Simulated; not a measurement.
# F6NaBiCs2, PBE: a self-consistent calculation at fixed positions

Program: an electronic-structure code (development build), plane waves with its own PAW datasets. The cell is strained, with displaced atoms. It was generated, and needn't be a real material.

## Input

Lengths are in Å, energies in eV and positions fractional. Keys for the starting density, mixing and convergence are left out.

```yaml
crystal:
  lattice:
    - [-0.034605, 4.557144, 4.64818]
    - [4.645657, -0.090096, 4.703671]
    - [4.563348, 4.530327, -0.007788]
  atoms:
    - { symbol: F, position: [0.767956, 0.225562, 0.249637] }
    - { symbol: F, position: [0.235758, 0.747065, 0.249435] }
    - { symbol: F, position: [0.24516, 0.756236, 0.758077] }
    - { symbol: F, position: [0.757366, 0.236132, 0.749999] }
    - { symbol: F, position: [0.223692, 0.250904, 0.768346] }
    - { symbol: F, position: [0.765311, 0.770335, 0.225173] }
    - { symbol: Na, position: [0.501693, 0.500186, 0.501502] }
    - { symbol: Bi, position: [0.006161, 0.001781, 0.995082] }
    - { symbol: Cs, position: [0.249218, 0.250458, 0.256998] }
    - { symbol: Cs, position: [0.751026, 0.753812, 0.749895] }
kpoints:
  mp_grid: { grid: [4, 4, 4], shift: [0.0, 0.0, 0.0] }
magnetization:
  spin_polarized: false
scf:
  occupations: { method: gaussian, width: 0.0743 }
hamiltonian:
  pseudopotentials: { kind: paw }
  xc: pbe
basis:
  ecutwfc: 420
```

## Result

- Free energy: -30084.4317 eV per cell, -3008.4432 eV per atom (its zero depends on the PAW datasets)
- Energy extrapolated to zero smearing: -30084.4317 eV per cell
- Valence electrons: 84
- k-points at the start of the run: 36
- Spin: not polarised

Electrons near each atom are the smooth valence density's integral over a sphere (radii in Å: F 0.96, Na 1.40, Bi 1.40, Cs 1.40). The spheres may overlap, only waves up to 11 Å⁻¹ are summed, and the values aren't ionic charges.

| Atom | Electrons |
|---|---|
| F 1 | 6.69 |
| F 2 | 6.69 |
| F 3 | 6.69 |
| F 4 | 6.69 |
| F 5 | 6.70 |
| F 6 | 6.69 |
| Na 7 | 8.28 |
| Bi 8 | 12.74 |
| Cs 9 | 6.69 |
| Cs 10 | 6.69 |

Long-wave Fourier components of the smooth valence density, as its integral over the cell times exp(-iG·r), in electrons:

| h k l | d, Å | Re | Im |
|---|---|---|---|
| 0 1 0 | 5.434 | 6.44 | -0.08 |
| 1 0 0 | 5.349 | 7.36 | -0.32 |
| 0 0 1 | 5.306 | 5.58 | 0.48 |
| 1 1 1 | 5.294 | 5.64 | -0.01 |
| 1 1 0 | 4.679 | 20.7 | 1.11 |
| 0 1 1 | 4.620 | 20.5 | 0.20 |
| 1 0 1 | 4.587 | 20.5 | -0.43 |
| 1 2 1 | 3.304 | 11.2 | 1.08 |
| 0 1 -1 | 3.298 | 11.2 | 1.10 |
| 1 -1 0 | 3.297 | 11.2 | 2.46 |
| 1 0 -1 | 3.272 | 11.3 | -0.19 |
| 2 1 1 | 3.254 | 11.1 | -2.92 |
| 1 1 2 | 3.215 | 10.6 | -0.92 |
| 1 2 0 | 2.838 | -0.62 | -0.01 |

This state isn't known to be the ground state.
